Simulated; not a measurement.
# Gd4C4Si3, PBE +U: a self-consistent calculation at fixed positions

Program: an electronic-structure code (development build), plane waves with its own PAW datasets. The cell is a known structure type with other elements put in, then strained and with its atoms displaced. It was generated, and needn't be a real material.

## Input

Lengths are in Å, energies in eV and positions fractional. Keys for the starting density, mixing and convergence are left out.

```yaml
crystal:
  lattice:
    - [3.833546, 0.014068, -0.02958]
    - [-0.002011, 3.900812, 0.071137]
    - [-1.570653, -0.517606, 12.386137]
  atoms:
    - { symbol: Gd, position: [0.205537, 0.964263, 0.33814] }
    - { symbol: Gd, position: [0.801838, 0.038545, 0.643995] }
    - { symbol: Gd, position: [0.6045, 0.436478, 0.132659] }
    - { symbol: Gd, position: [0.399194, 0.573034, 0.860483] }
    - { symbol: C, position: [0.130357, 0.92205, 0.116375] }
    - { symbol: C, position: [0.866312, 0.087536, 0.881654] }
    - { symbol: C, position: [0.69834, 0.464553, 0.334476] }
    - { symbol: C, position: [0.309206, 0.533119, 0.666541] }
    - { symbol: Si, position: [0.003633, 0.994121, 0.001144] }
    - { symbol: Si, position: [0.745895, 0.490621, 0.456182] }
    - { symbol: Si, position: [0.247646, 0.526915, 0.548031] }
kpoints:
  mp_grid: { grid: [5, 5, 2], shift: [0.5, 0.5, 0.5] }
magnetization:
  spin_polarized: false
scf:
  occupations: { method: fermi_dirac }
hamiltonian:
  pseudopotentials: { kind: paw }
  xc: pbe
  hubbard:
    projectors: all-electron-ortho-atomic
    sites: [{ species: Gd, l: f, u: 5.32, j: 0.51 }]
basis:
  ecutwfc: 420
```

## Result

- Free energy: -40204.4199 eV per cell, -3654.9473 eV per atom (its zero depends on the PAW datasets)
- Energy extrapolated to zero smearing: -40204.3169 eV per cell
- Valence electrons: 100
- k-points at the start of the run: 25
- Spin: not polarised

Electrons near each atom are the smooth valence density's integral over a sphere (radii in Å: Gd 1.40, C 1.06, Si 1.40). The spheres may overlap, only waves up to 11 Å⁻¹ are summed, and the values aren't ionic charges.

| Atom | Electrons |
|---|---|
| Gd 1 | 15.92 |
| Gd 2 | 15.95 |
| Gd 3 | 15.95 |
| Gd 4 | 15.95 |
| C 5 | 4.06 |
| C 6 | 3.93 |
| C 7 | 4.07 |
| C 8 | 4.15 |
| Si 9 | 5.39 |
| Si 10 | 4.87 |
| Si 11 | 5.00 |

Eigenvalues of the Hubbard occupation matrices (for one spin):

- Gd 1 4f: 0.00 0.00 0.00 0.94 0.95 0.98 0.99
- Gd 2 4f: 0.00 0.00 0.00 0.92 0.97 0.98 0.98
- Gd 3 4f: 0.00 0.00 0.00 0.90 0.97 0.98 0.99
- Gd 4 4f: 0.00 0.00 0.01 0.87 0.97 0.99 0.99

Long-wave Fourier components of the smooth valence density, as its integral over the cell times exp(-iG·r), in electrons:

| h k l | d, Å | Re | Im |
|---|---|---|---|
| 0 0 1 | 12.381 | 1.34 | -0.50 |
| 0 0 2 | 6.191 | -9.91 | -1.55 |
| 0 0 3 | 4.127 | 4.92 | 2.77 |
| 0 1 0 | 3.900 | -0.98 | 0.56 |
| 1 0 0 | 3.799 | -8.80 | 0.10 |
| 1 0 -1 | 3.776 | -6.29 | -0.35 |
| 0 1 -1 | 3.745 | -14.4 | 1.51 |
| 0 1 1 | 3.696 | -18.9 | -0.57 |
| 1 0 1 | 3.503 | -16.3 | -0.98 |
| 1 0 -2 | 3.450 | -21.3 | 3.81 |
| 0 1 -2 | 3.335 | 7.98 | -0.33 |
| 0 1 2 | 3.266 | -12.8 | -1.23 |
| 0 0 4 | 3.095 | -42.8 | -5.69 |
| 1 0 2 | 3.061 | 25.5 | 1.99 |

This state isn't known to be the ground state.
